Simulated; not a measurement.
# Mo4Cu6K2, r2SCAN +U: a self-consistent calculation at fixed positions

Program: an electronic-structure code (development build), plane waves with its own PAW datasets. The cell is a known structure type with other elements put in, then strained and with its atoms displaced. It was generated, and needn't be a real material.

## Input

Lengths are in Å, energies in eV and positions fractional. Keys for the starting density, mixing and convergence are left out.

```yaml
crystal:
  lattice:
    - [-0.004183, 3.945671, 0.008186]
    - [7.36342, -1.980849, 0.285622]
    - [2.602603, -0.018465, -7.14965]
  atoms:
    - { symbol: Mo, position: [0.53272, 0.053796, 0.752744] }
    - { symbol: Mo, position: [0.492738, 0.956878, 0.241185] }
    - { symbol: Cu, position: [0.580345, 0.16943, 0.405194] }
    - { symbol: Cu, position: [0.415564, 0.84048, 0.599186] }
    - { symbol: Mo, position: [0.789899, 0.60849, 0.698743] }
    - { symbol: Mo, position: [0.183995, 0.402959, 0.312158] }
    - { symbol: K, position: [0.145169, 0.266456, 0.94412] }
    - { symbol: K, position: [0.867823, 0.723017, 0.04458] }
    - { symbol: Cu, position: [0.938815, 0.843428, 0.411662] }
    - { symbol: Cu, position: [0.064664, 0.131961, 0.591587] }
    - { symbol: Cu, position: [0.67946, 0.394431, 0.522073] }
    - { symbol: Cu, position: [0.32429, 0.602876, 0.470799] }
kpoints:
  mp_grid: { grid: [5, 3, 3], shift: [0.0, 0.0, 0.5] }
magnetization:
  spin_polarized: false
scf:
  occupations: { method: fermi_dirac }
  lower_state_search: "off"
hamiltonian:
  pseudopotentials: { kind: paw }
  xc: r2scan
  hubbard:
    projectors: all-electron-ortho-atomic
    sites: [{ species: Cu, l: d, u_eff: 6.41 }]
basis:
  ecutwfc: 500
```

## Result

- Free energy: -62718.5139 eV per cell, -5226.5428 eV per atom (its zero depends on the PAW datasets)
- Energy extrapolated to zero smearing: -62718.2617 eV per cell
- Valence electrons: 188
- k-points at the start of the run: 23
- Spin: not polarised

Electrons near each atom are the smooth valence density's integral over a sphere (radii in Å: Mo 1.40, Cu 1.40, K 1.40). The spheres may overlap, only waves up to 11 Å⁻¹ are summed, and the values aren't ionic charges.

| Atom | Electrons |
|---|---|
| Mo 1 | 12.78 |
| Mo 2 | 12.63 |
| Cu 3 | 19.50 |
| Cu 4 | 19.38 |
| Mo 5 | 12.63 |
| Mo 6 | 12.75 |
| K 7 | 7.98 |
| K 8 | 7.99 |
| Cu 9 | 19.29 |
| Cu 10 | 19.28 |
| Cu 11 | 19.39 |
| Cu 12 | 19.38 |

Eigenvalues of the Hubbard occupation matrices (for one spin):

- Cu 3 3d: 0.96 0.97 0.97 0.98 0.99
- Cu 4 3d: 0.96 0.97 0.97 0.98 0.99
- Cu 9 3d: 0.95 0.96 0.98 0.98 0.99
- Cu 10 3d: 0.96 0.96 0.98 0.98 0.99
- Cu 11 3d: 0.96 0.97 0.97 0.99 0.99
- Cu 12 3d: 0.96 0.96 0.97 0.99 0.99

Long-wave Fourier components of the smooth valence density, as its integral over the cell times exp(-iG·r), in electrons:

| h k l | d, Å | Re | Im |
|---|---|---|---|
| 0 0 1 | 7.246 | -88.6 | 0.78 |
| 0 1 0 | 7.016 | 13.8 | 0.74 |
| 0 1 1 | 6.045 | -0.64 | 2.71 |
| 0 1 -1 | 4.413 | 0.27 | -2.82 |
| 1 -1 0 | 3.799 | -11.1 | -2.61 |
| 1 0 0 | 3.798 | -17.1 | 1.18 |
| 0 1 2 | 3.714 | -6.38 | -5.69 |
| 0 0 2 | 3.623 | 31.5 | 1.69 |
| 0 2 1 | 3.620 | 19.9 | -0.18 |
| 0 2 0 | 3.508 | -5.84 | -2.08 |
| 1 -1 -1 | 3.491 | 6.01 | -0.61 |
| 1 0 1 | 3.478 | 11.3 | -0.31 |
| 1 0 -1 | 3.260 | 18.8 | 0.81 |
| 1 -1 1 | 3.251 | 13.2 | 4.23 |

This state isn't known to be the ground state.
